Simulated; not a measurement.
# CrSmO3, PBE: a self-consistent calculation at fixed positions

Program: an electronic-structure code (development build), plane waves with its own PAW datasets. The cell is strained, with displaced atoms. It was generated, and needn't be a real material.

## Input

Lengths are in Å, energies in eV and positions fractional. Keys for the starting density, mixing and convergence are left out.

```yaml
crystal:
  lattice:
    - [3.881878, -0.047988, 0.069176]
    - [-0.047988, 3.870481, 0.032961]
    - [0.069176, 0.032961, 3.929511]
  atoms:
    - { symbol: Cr, position: [0.519754, 0.477772, 0.490551], spin: 3, spin_axis: [1.0, 0.0, 0.0] }
    - { symbol: Sm, position: [0.986737, 0.976156, 0.003406], spin: 5, spin_axis: [-0.5, 0.86602, 0.0] }
    - { symbol: O, position: [0.507684, 0.517747, 0.98408] }
    - { symbol: O, position: [0.009896, 0.528723, 0.49059] }
    - { symbol: O, position: [0.472007, 0.982888, 0.482323] }
kpoints:
  mp_grid: { grid: [5, 5, 5], shift: [0.0, 0.5, 0.5] }
magnetization:
  noncollinear: true
  spin_orbit: false
scf:
  occupations: { method: gaussian, width: 0.1541 }
hamiltonian:
  pseudopotentials: { kind: paw }
  xc: pbe
basis:
  ecutwfc: 420
```

## Result

- Free energy: -13329.5485 eV per cell, -2665.9097 eV per atom (its zero depends on the PAW datasets)
- Energy extrapolated to zero smearing: -13329.4926 eV per cell
- Valence electrons: 48
- k-points at the start of the run: 63
- Spin: spinor wavefunctions
- Total spin moment of the cell: about (-0.3, 8.0, 0.0) μB

Electrons near each atom are the smooth valence density's integral over a sphere (radii in Å: Cr 1.40, Sm 1.40, O 0.95). The spheres may overlap, only waves up to 11 Å⁻¹ are summed, and the values aren't ionic charges. The spin moments are the program's own, under a smooth weight round each atom that overlaps its neighbours', so an atom can show some of a neighbour's spin and they needn't add up to the total.

| Atom | Electrons | Spin moment (x, y, z), μB |
|---|---|---|
| Cr 1 | 14.36 | -0.07, 2.20, 0.00 |
| Sm 2 | 13.61 | -0.18, 5.16, 0.00 |
| O 3 | 5.70 | -0.01, 0.24, 0.00 |
| O 4 | 5.71 | -0.01, 0.26, 0.00 |
| O 5 | 5.70 | -0.01, 0.25, 0.00 |

Long-wave Fourier components of the smooth valence density, as the integral over the cell of the density times exp(-iG·r), in electrons:

| h k l | d, Å | Re | Im |
|---|---|---|---|
| 0 0 1 | 3.927 | -5.02 | -1.23 |
| 1 0 0 | 3.879 | -4.95 | 1.25 |
| 0 1 0 | 3.869 | -5.00 | 2.16 |
| 1 0 1 | 2.811 | 12.5 | 0.93 |
| 0 1 1 | 2.781 | 12.4 | 1.39 |
| 1 -1 0 | 2.775 | 12.3 | -3.39 |
| 0 1 -1 | 2.732 | 12.2 | 1.98 |
| 1 0 -1 | 2.712 | 12.2 | 0.64 |
| 1 1 0 | 2.705 | 12.3 | 1.12 |
| 1 -1 1 | 2.280 | 9.51 | 2.86 |
| 1 1 1 | 2.268 | 9.00 | 1.27 |
| 1 -1 -1 | 2.252 | 9.73 | 2.04 |
| 1 1 -1 | 2.190 | 8.44 | 0.51 |
| 0 0 2 | 1.964 | 20.1 | 2.14 |

This state isn't known to be the ground state. An open f shell has many self-consistent states, and a run often ends in a higher one.
